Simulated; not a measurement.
# Sr2Ga8O, r2SCAN: a self-consistent calculation at fixed positions

Program: an electronic-structure code (development build), plane waves with its own PAW datasets. The cell is a crystal's, with a point defect. It was generated, and needn't be a real material.

## Input

Lengths are in Å, energies in eV and positions fractional. Keys for the starting density, mixing and convergence are left out.

```yaml
crystal:
  lattice:
    - [-2.228675, 6.881443, 5.434962]
    - [4.558949, 0.028582, 0.006572]
    - [2.285838, 2.295262, -5.413068]
  atoms:
    - { symbol: Sr, position: [0.993025, 0.00564, 0.008591] }
    - { symbol: Sr, position: [0.502608, 0.008468, 0.516439] }
    - { symbol: Ga, position: [0.37688, 0.242931, 0.853959] }
    - { symbol: Ga, position: [0.857653, 0.270333, 0.348451] }
    - { symbol: Ga, position: [0.11044, 0.791007, 0.608535] }
    - { symbol: Ga, position: [0.607425, 0.741149, 0.084807] }
    - { symbol: Ga, position: [0.189301, 0.337491, 0.439472] }
    - { symbol: Ga, position: [0.706824, 0.40826, 0.954407] }
    - { symbol: Ga, position: [0.303363, 0.572585, 0.053368] }
    - { symbol: Ga, position: [0.801089, 0.609687, 0.56796] }
    - { symbol: O, position: [0.385641, 0.87338, 0.831836] }
kpoints:
  mp_grid: { grid: [2, 4, 3], shift: [0.0, 0.5, 0.5] }
magnetization:
  spin_polarized: false
scf:
  occupations: { method: fermi_dirac }
  lower_state_search: "off"
hamiltonian:
  pseudopotentials: { kind: paw }
  xc: r2scan
total_charge: -2
basis:
  ecutwfc: 500
```

## Result

- Free energy: -37983.9313 eV per cell, -3453.0847 eV per atom (its zero depends on the PAW datasets)
- Energy extrapolated to zero smearing: -37983.8750 eV per cell
- Valence electrons: 132
- k-points at the start of the run: 12
- Spin: not polarised

Electrons near each atom are the smooth valence density's integral over a sphere (radii in Å: Sr 1.40, Ga 1.40, O 0.95). The spheres may overlap, only waves up to 11 Å⁻¹ are summed, and the values aren't ionic charges.

| Atom | Electrons |
|---|---|
| Sr 1 | 8.07 |
| Sr 2 | 8.12 |
| Ga 3 | 12.72 |
| Ga 4 | 12.13 |
| Ga 5 | 12.11 |
| Ga 6 | 12.17 |
| Ga 7 | 12.21 |
| Ga 8 | 12.31 |
| Ga 9 | 12.64 |
| Ga 10 | 12.11 |
| O 11 | 5.95 |

Long-wave Fourier components of the smooth valence density, as its integral over the cell times exp(-iG·r), in electrons:

| h k l | d, Å | Re | Im |
|---|---|---|---|
| 1 0 0 | 8.465 | -4.47 | -1.93 |
| 0 0 1 | 5.665 | 4.70 | 6.30 |
| 1 0 -1 | 5.422 | -34.3 | 7.33 |
| 2 0 0 | 4.233 | -18.1 | 5.70 |
| 1 0 1 | 4.218 | -14.8 | -5.65 |
| 0 1 0 | 4.207 | -14.9 | -0.63 |
| 1 -1 -1 | 4.198 | -18.6 | 8.64 |
| 0 1 1 | 4.028 | -12.0 | 9.83 |
| 1 -1 0 | 3.993 | 1.21 | -4.31 |
| 2 0 -1 | 3.929 | 5.18 | 2.20 |
| 1 1 0 | 3.576 | -2.02 | -10.3 |
| 2 -1 -1 | 3.541 | 6.12 | 2.85 |
| 1 1 1 | 3.254 | 12.7 | -6.47 |
| 2 -1 0 | 3.214 | 14.5 | -9.11 |

This state isn't known to be the ground state.
